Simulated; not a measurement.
# Cr2Sn2S4O2, PBE: a self-consistent calculation at fixed positions

Program: an electronic-structure code (development build), plane waves with its own PAW datasets. The cell is a known structure type with other elements put in, then strained and with its atoms displaced. It was generated, and needn't be a real material.

## Input

Lengths are in Å, energies in eV and positions fractional. Keys for the starting density, mixing and convergence are left out.

```yaml
crystal:
  lattice:
    - [-0.051274, 0.081332, 3.703192]
    - [0.05034, -8.103945, -0.174768]
    - [5.795291, 0.011313, 1.771854]
  atoms:
    - { symbol: Cr, position: [0.481355, 0.496473, 0.998308] }
    - { symbol: Cr, position: [0.988318, 0.999691, 0.004939] }
    - { symbol: Sn, position: [0.261505, 0.791816, 0.465774] }
    - { symbol: Sn, position: [0.732168, 0.205975, 0.52812] }
    - { symbol: S, position: [0.539442, 0.802419, 0.908815] }
    - { symbol: S, position: [0.458201, 0.203781, 0.080858] }
    - { symbol: O, position: [0.843083, 0.940731, 0.32004] }
    - { symbol: O, position: [0.151569, 0.060484, 0.666546] }
    - { symbol: S, position: [0.859395, 0.527622, 0.265755] }
    - { symbol: S, position: [0.121863, 0.468064, 0.727876] }
kpoints:
  mp_grid: { grid: [5, 3, 3], shift: [0.5, 0.5, 0.0] }
magnetization:
  spin_polarized: false
scf:
  occupations: { method: fermi_dirac }
  lower_state_search: "off"
hamiltonian:
  pseudopotentials: { kind: paw }
  xc: pbe
basis:
  ecutwfc: 420
```

## Result

- Free energy: -23548.0781 eV per cell, -2354.8078 eV per atom (its zero depends on the PAW datasets)
- Energy extrapolated to zero smearing: -23547.8484 eV per cell
- Valence electrons: 92
- k-points at the start of the run: 23
- Spin: not polarised

Electrons near each atom are the smooth valence density's integral over a sphere (radii in Å: Cr 1.40, Sn 1.40, S 1.32, O 0.95). The spheres may overlap, only waves up to 11 Å⁻¹ are summed, and the values aren't ionic charges.

| Atom | Electrons |
|---|---|
| Cr 1 | 13.29 |
| Cr 2 | 13.52 |
| Sn 3 | 11.95 |
| Sn 4 | 11.97 |
| S 5 | 5.26 |
| S 6 | 5.29 |
| O 7 | 5.61 |
| O 8 | 5.58 |
| S 9 | 5.25 |
| S 10 | 5.25 |

Long-wave Fourier components of the smooth valence density, as its integral over the cell times exp(-iG·r), in electrons:

| h k l | d, Å | Re | Im |
|---|---|---|---|
| 0 1 0 | 8.098 | 10.2 | -0.47 |
| 0 0 1 | 5.819 | 3.67 | -0.65 |
| 0 1 1 | 4.749 | -2.11 | -0.71 |
| 0 1 -1 | 4.702 | -11.8 | 0.40 |
| 0 2 0 | 4.049 | 13.1 | 0.66 |
| 1 0 0 | 3.554 | 1.95 | -0.20 |
| 1 0 1 | 3.498 | 0.69 | -0.58 |
| 0 2 1 | 3.340 | 29.8 | 0.85 |
| 1 -1 0 | 3.309 | 6.74 | 1.42 |
| 0 2 -1 | 3.308 | 22.9 | 1.23 |
| 1 -1 1 | 3.257 | 28.6 | 1.53 |
| 1 1 0 | 3.202 | 29.4 | 2.22 |
| 1 1 1 | 3.168 | 6.46 | 1.24 |
| 0 0 2 | 2.909 | 25.4 | -0.29 |

This state isn't known to be the ground state.
